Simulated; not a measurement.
# Ti2Pt6, PBE: a self-consistent calculation at fixed positions

Program: an electronic-structure code (development build), plane waves with its own PAW datasets. The cell is a known structure type with other elements put in, then strained and with its atoms displaced. It was generated, and needn't be a real material.

## Input

Lengths are in Å, energies in eV and positions fractional. Keys for the starting density, mixing and convergence are left out.

```yaml
crystal:
  lattice:
    - [5.674984, -0.01123, 0.006737]
    - [-2.847218, 4.745092, -0.102581]
    - [0.005406, -0.091937, 4.696839]
  atoms:
    - { symbol: Ti, position: [0.31499, 0.685719, 0.266132] }
    - { symbol: Ti, position: [0.670544, 0.342141, 0.727558] }
    - { symbol: Pt, position: [0.838433, 0.708284, 0.276199] }
    - { symbol: Pt, position: [0.150692, 0.830234, 0.751756] }
    - { symbol: Pt, position: [0.326689, 0.158983, 0.256407] }
    - { symbol: Pt, position: [0.162353, 0.338665, 0.744372] }
    - { symbol: Pt, position: [0.837587, 0.177906, 0.226198] }
    - { symbol: Pt, position: [0.66921, 0.850409, 0.731979] }
kpoints:
  mp_grid: { grid: [4, 4, 4], shift: [0.0, 0.0, 0.5] }
magnetization:
  spin_polarized: false
scf:
  occupations: { method: fermi_dirac }
hamiltonian:
  pseudopotentials: { kind: paw }
  xc: pbe
basis:
  ecutwfc: 420
```

## Result

- Free energy: -80143.4915 eV per cell, -10017.9364 eV per atom (its zero depends on the PAW datasets)
- Energy extrapolated to zero smearing: -80143.4121 eV per cell
- Valence electrons: 132
- k-points at the start of the run: 32
- Spin: not polarised

Electrons near each atom are the smooth valence density's integral over a sphere (radii in Å: Ti 1.40, Pt 1.40). The spheres may overlap, only waves up to 11 Å⁻¹ are summed, and the values aren't ionic charges.

| Atom | Electrons |
|---|---|
| Ti 1 | 10.93 |
| Ti 2 | 10.87 |
| Pt 3 | 17.15 |
| Pt 4 | 17.11 |
| Pt 5 | 17.08 |
| Pt 6 | 17.06 |
| Pt 7 | 17.09 |
| Pt 8 | 17.10 |

Long-wave Fourier components of the smooth valence density, as its integral over the cell times exp(-iG·r), in electrons:

| h k l | d, Å | Re | Im |
|---|---|---|---|
| 1 -1 0 | 4.877 | 4.61 | 0.61 |
| 1 0 0 | 4.860 | 9.29 | -0.02 |
| 0 1 0 | 4.737 | 9.37 | 1.66 |
| 0 0 1 | 4.694 | -5.10 | 0.22 |
| 1 -1 1 | 3.421 | -9.56 | 1.34 |
| 1 0 -1 | 3.409 | -3.52 | -0.88 |
| 0 1 -1 | 3.404 | 6.96 | -0.20 |
| 1 0 1 | 3.345 | 6.43 | -0.90 |
| 1 -1 -1 | 3.344 | 4.89 | 2.71 |
| 0 1 1 | 3.269 | -3.91 | -6.69 |
| 2 -1 0 | 2.837 | -7.22 | 2.19 |
| 1 -2 0 | 2.764 | -5.88 | -3.06 |
| 1 1 0 | 2.755 | -6.09 | 2.92 |
| 2 -2 0 | 2.438 | -28.3 | -4.66 |

This state isn't known to be the ground state.
